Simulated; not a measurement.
# BiNaF6, a composed functional: a self-consistent calculation at fixed positions

Program: an electronic-structure code (development build), plane waves with its own PAW datasets. The cell is strained, with displaced atoms. It was generated, and needn't be a real material.

## Input

Lengths are in Å, energies in eV and positions fractional. Keys for the starting density, mixing and convergence are left out.

```yaml
crystal:
  lattice:
    - [5.485119, 0.147624, -0.021274]
    - [-2.614713, 4.528161, 0.138558]
    - [-0.104891, -2.93147, 4.777074]
  atoms:
    - { symbol: Bi, position: [0.991076, 0.987036, 0.983514] }
    - { symbol: Na, position: [0.508738, 0.992253, 0.498342] }
    - { symbol: F, position: [0.398384, 0.213755, 0.233708] }
    - { symbol: F, position: [0.018447, 0.445758, 0.250456] }
    - { symbol: F, position: [0.817789, 0.825453, 0.225613] }
    - { symbol: F, position: [0.606868, 0.798818, 0.762272] }
    - { symbol: F, position: [0.961645, 0.568995, 0.767782] }
    - { symbol: F, position: [0.175818, 0.155476, 0.756613] }
kpoints:
  mp_grid: { grid: [4, 5, 4], shift: [0.0, 0.0, 0.5] }
magnetization:
  spin_polarized: false
scf:
  occupations: { method: fermi_dirac }
  lower_state_search: "off"
hamiltonian:
  pseudopotentials: { kind: paw }
  xc:
    exchange: { pbe: { weight: 1.0, kappa: 0.674, mu: 0.2703 } }
    correlation: lyp
basis:
  ecutwfc: 420
```

## Result

- Free energy: -18827.3527 eV per cell, -2353.4191 eV per atom (its zero depends on the PAW datasets)
- Energy extrapolated to zero smearing: -18827.3527 eV per cell
- Valence electrons: 66
- k-points at the start of the run: 40
- Spin: not polarised

Electrons near each atom are the smooth valence density's integral over a sphere (radii in Å: Bi 1.40, Na 1.40, F 0.96). The spheres may overlap, only waves up to 11 Å⁻¹ are summed, and the values aren't ionic charges.

| Atom | Electrons |
|---|---|
| Bi 1 | 13.52 |
| Na 2 | 8.21 |
| F 3 | 6.66 |
| F 4 | 6.63 |
| F 5 | 6.71 |
| F 6 | 6.73 |
| F 7 | 6.73 |
| F 8 | 6.73 |

Long-wave Fourier components of the smooth valence density, as the integral over the cell of the density times exp(-iG·r), in electrons:

| h k l | d, Å | Re | Im |
|---|---|---|---|
| 0 0 1 | 4.856 | 6.27 | 1.00 |
| 1 0 0 | 4.607 | 10.9 | 2.05 |
| 1 -1 0 | 4.429 | 9.60 | -1.03 |
| 0 1 -1 | 4.310 | 9.10 | -1.17 |
| 0 1 0 | 3.987 | 15.0 | 1.88 |
| 1 0 -1 | 3.984 | 15.8 | -0.38 |
| 1 -1 1 | 3.824 | 13.9 | 0.01 |
| 1 0 1 | 2.936 | 15.5 | 1.71 |
| 1 -1 -1 | 2.907 | 18.2 | -2.67 |
| 0 1 -2 | 2.779 | 15.7 | 0.38 |
| 2 -1 0 | 2.739 | 0.51 | -2.23 |
| 1 1 -1 | 2.737 | -1.07 | 0.52 |
| 1 -2 1 | 2.612 | -0.42 | -1.17 |
| 0 1 1 | 2.525 | -4.48 | 2.51 |

This state isn't known to be the ground state.
